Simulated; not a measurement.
# N2Sm4S3, PBE: a self-consistent calculation at fixed positions

Program: an electronic-structure code (development build), plane waves with its own PAW datasets. The cell is strained, with displaced atoms. It was generated, and needn't be a real material.

## Input

Lengths are in Å, energies in eV and positions fractional. Keys for the starting density, mixing and convergence are left out.

```yaml
crystal:
  lattice:
    - [-0.006239, 3.799509, 0.006373]
    - [6.416409, -1.910255, 0.004874]
    - [0.144084, 1.886801, -7.59316]
  atoms:
    - { symbol: "N", position: [0.28752, 0.944709, 0.357953] }
    - { symbol: "N", position: [0.726478, 0.074767, 0.646087] }
    - { symbol: Sm, position: [0.301153, 0.725192, 0.138187] }
    - { symbol: Sm, position: [0.702931, 0.268753, 0.865175] }
    - { symbol: S, position: [0.392645, 0.545346, 0.779995] }
    - { symbol: S, position: [0.633473, 0.449119, 0.207403] }
    - { symbol: S, position: [0.012868, 0.008553, 0.997658] }
    - { symbol: Sm, position: [0.147831, 0.871495, 0.6351] }
    - { symbol: Sm, position: [0.881369, 0.153882, 0.354922] }
kpoints:
  mp_grid: { grid: [5, 3, 3], shift: [0.5, 0.0, 0.0] }
magnetization:
  spin_polarized: false
scf:
  occupations: { method: fermi_dirac }
  lower_state_search: "off"
hamiltonian:
  pseudopotentials: { kind: paw }
  xc: pbe
basis:
  ecutwfc: 420
```

## Result

- Free energy: -36450.4588 eV per cell, -4050.0510 eV per atom (its zero depends on the PAW datasets)
- Energy extrapolated to zero smearing: -36449.0485 eV per cell
- Valence electrons: 92
- k-points at the start of the run: 23
- Spin: not polarised

Electrons near each atom are the smooth valence density's integral over a sphere (radii in Å: N 1.02, Sm 1.40, S 1.32). The spheres may overlap, only waves up to 11 Å⁻¹ are summed, and the values aren't ionic charges.

| Atom | Electrons |
|---|---|
| N 1 | 4.91 |
| N 2 | 4.93 |
| Sm 3 | 13.86 |
| Sm 4 | 13.97 |
| S 5 | 5.40 |
| S 6 | 5.47 |
| S 7 | 5.48 |
| Sm 8 | 13.93 |
| Sm 9 | 13.87 |

Long-wave Fourier components of the smooth valence density, as its integral over the cell times exp(-iG·r), in electrons:

| h k l | d, Å | Re | Im |
|---|---|---|---|
| 0 0 1 | 7.596 | 2.36 | -0.49 |
| 0 1 0 | 6.412 | 17.4 | -2.43 |
| 0 1 1 | 4.944 | -10.7 | 1.03 |
| 0 1 -1 | 4.857 | -18.5 | -1.06 |
| 0 0 2 | 3.798 | -12.0 | -0.55 |
| 1 -1 0 | 3.552 | -18.8 | 0.10 |
| 1 0 1 | 3.541 | -13.7 | 0.16 |
| 1 -1 1 | 3.539 | 7.81 | 0.81 |
| 1 0 0 | 3.538 | 4.11 | -0.94 |
| 0 1 2 | 3.294 | 34.1 | 0.54 |
| 0 1 -2 | 3.242 | -23.8 | 0.92 |
| 0 2 0 | 3.206 | -8.39 | -0.86 |
| 0 2 1 | 2.973 | -17.5 | 0.87 |
| 1 -1 -1 | 2.971 | -12.6 | 0.23 |

This state isn't known to be the ground state.
